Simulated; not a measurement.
# Mn2Br6Rb2, PBE: a self-consistent calculation at fixed positions

Program: an electronic-structure code (development build), plane waves with its own PAW datasets. The cell is a known structure type with other elements put in, at an estimated volume. It was generated, and needn't be a real material.

## Input

Lengths are in Å, energies in eV and positions fractional. Keys for the starting density, mixing and convergence are left out.

```yaml
crystal:
  lattice:
    - [5.49809583, 0.0, 0.0]
    - [0.0, 5.49809583, 0.0]
    - [0.0, 0.0, 10.99619166]
  atoms:
    - { symbol: Mn, position: [0.0, 0.0, 0.0], spin: 5.0 }
    - { symbol: Mn, position: [0.0, 0.0, 0.5], spin: -5.0 }
    - { symbol: Br, position: [0.5, 0.0, 0.0] }
    - { symbol: Br, position: [0.5, 0.0, 0.5] }
    - { symbol: Br, position: [0.0, 0.5, 0.0] }
    - { symbol: Br, position: [0.0, 0.5, 0.5] }
    - { symbol: Br, position: [0.0, 0.0, 0.25] }
    - { symbol: Br, position: [0.0, 0.0, 0.75] }
    - { symbol: Rb, position: [0.5, 0.5, 0.25] }
    - { symbol: Rb, position: [0.5, 0.5, 0.75] }
kpoints:
  mp_grid: { grid: [4, 4, 2], shift: [0.0, 0.0, 0.5] }
magnetization:
  spin_polarized: true
scf:
  occupations: { method: fermi_dirac, width: 0.0583 }
hamiltonian:
  pseudopotentials: { kind: paw }
  xc: pbe
basis:
  ecutwfc: 420
```

## Result

- Free energy: -31043.0825 eV per cell, -3104.3083 eV per atom (its zero depends on the PAW datasets)
- Energy extrapolated to zero smearing: -31043.0825 eV per cell
- Valence electrons: 90
- k-points at the start of the run: 6
- Spin: collinear
- Total spin moment of the cell: about 0.0 μB

Electrons near each atom are the smooth valence density's integral over a sphere (radii in Å: Mn 1.40, Br 1.40, Rb 1.40). The spheres may overlap, only waves up to 11 Å⁻¹ are summed, and the values aren't ionic charges. The spin moments are the program's own, from other spheres that don't overlap.

| Atom | Electrons | Spin moment, μB |
|---|---|---|
| Mn 1 | 13.70 | 4.45 |
| Mn 2 | 13.70 | -4.45 |
| Br 3 | 6.09 | 0.05 |
| Br 4 | 6.09 | -0.05 |
| Br 5 | 6.09 | 0.05 |
| Br 6 | 6.09 | -0.05 |
| Br 7 | 6.08 | 0.00 |
| Br 8 | 6.08 | 0.00 |
| Rb 9 | 7.42 | 0.00 |
| Rb 10 | 7.42 | 0.00 |

Long-wave Fourier components of the smooth valence density, as its integral over the cell times exp(-iG·r), in electrons:

| h k l | d, Å | Re | Im |
|---|---|---|---|
| 0 0 2 | 5.498 | 23.3 | 0.00 |
| 0 1 0 | 5.498 | 23.3 | 0.00 |
| 1 0 0 | 5.498 | 23.3 | 0.00 |
| 0 1 2 | 3.888 | 25.6 | 0.00 |
| 0 1 -2 | 3.888 | 25.6 | 0.00 |
| 1 0 2 | 3.888 | 25.6 | 0.00 |
| 1 0 -2 | 3.888 | 25.6 | 0.00 |
| 1 1 0 | 3.888 | 25.6 | 0.00 |
| 1 -1 0 | 3.888 | 25.6 | 0.00 |
| 1 1 2 | 3.174 | -6.78 | 0.00 |
| 1 1 -2 | 3.174 | -6.78 | 0.00 |
| 1 -1 2 | 3.174 | -6.78 | 0.00 |
| 1 -1 -2 | 3.174 | -6.78 | 0.00 |
| 0 0 4 | 2.749 | 41.2 | 0.00 |

This state isn't known to be the ground state.
